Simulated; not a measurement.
# TmRu2Ge2, BLYP: a self-consistent calculation at fixed positions

Program: an electronic-structure code (development build), plane waves with its own PAW datasets. The cell is a crystal's, with a point defect. It was generated, and needn't be a real material.

## Input

Lengths are in Å, energies in eV and positions fractional. Keys for the starting density, mixing and convergence are left out.

```yaml
crystal:
  lattice:
    - [0.148315, 4.089186, 0.063602]
    - [4.327218, 0.148315, 0.09549]
    - [2.126449, 2.044605, -4.779036]
  atoms:
    - { symbol: Tm, position: [0.026447, 0.989362, 0.031473] }
    - { symbol: Ru, position: [0.747116, 0.245637, 0.463658] }
    - { symbol: Ge, position: [0.276657, 0.69909, 0.45832] }
    - { symbol: Ru, position: [0.363257, 0.390155, 0.236616] }
    - { symbol: Ge, position: [0.646221, 0.637315, 0.758707] }
kpoints:
  mp_grid: { grid: [5, 5, 4], shift: [0.5, 0.5, 0.0] }
magnetization:
  spin_polarized: false
scf:
  occupations: { method: fermi_dirac }
  lower_state_search: "off"
hamiltonian:
  pseudopotentials: { kind: paw }
  xc: blyp
basis:
  ecutwfc: 420
```

## Result

- Free energy: -33328.2660 eV per cell, -6665.6532 eV per atom (its zero depends on the PAW datasets)
- Energy extrapolated to zero smearing: -33328.0501 eV per cell
- Valence electrons: 83
- k-points at the start of the run: 51
- Spin: not polarised

Electrons near each atom are the smooth valence density's integral over a sphere (radii in Å: Tm 1.40, Ru 1.40, Ge 1.40). The spheres may overlap, only waves up to 11 Å⁻¹ are summed, and the values aren't ionic charges.

| Atom | Electrons |
|---|---|
| Tm 1 | 21.01 |
| Ru 2 | 15.59 |
| Ge 3 | 13.75 |
| Ru 4 | 15.98 |
| Ge 5 | 13.37 |

Long-wave Fourier components of the smooth valence density, as its integral over the cell times exp(-iG·r), in electrons:

| h k l | d, Å | Re | Im |
|---|---|---|---|
| 0 0 1 | 4.853 | -3.39 | -11.1 |
| 0 1 0 | 4.009 | -1.57 | 0.72 |
| 0 1 1 | 3.882 | 3.88 | 1.56 |
| 1 0 0 | 3.800 | 1.27 | -2.22 |
| 1 0 1 | 3.724 | -0.04 | -6.02 |
| 1 1 1 | 3.074 | 16.2 | -13.4 |
| 1 -1 0 | 2.867 | 15.9 | 2.05 |
| 1 1 0 | 2.660 | 30.5 | 0.09 |
| 0 1 -1 | 2.644 | 27.6 | 2.38 |
| 1 0 -1 | 2.571 | 28.8 | 0.25 |
| 1 1 2 | 2.537 | 30.3 | 2.89 |
| 0 1 2 | 2.537 | 21.0 | -7.07 |
| 1 0 2 | 2.501 | 19.9 | -9.07 |
| 1 -1 1 | 2.478 | 31.7 | -5.13 |

This state isn't known to be the ground state.
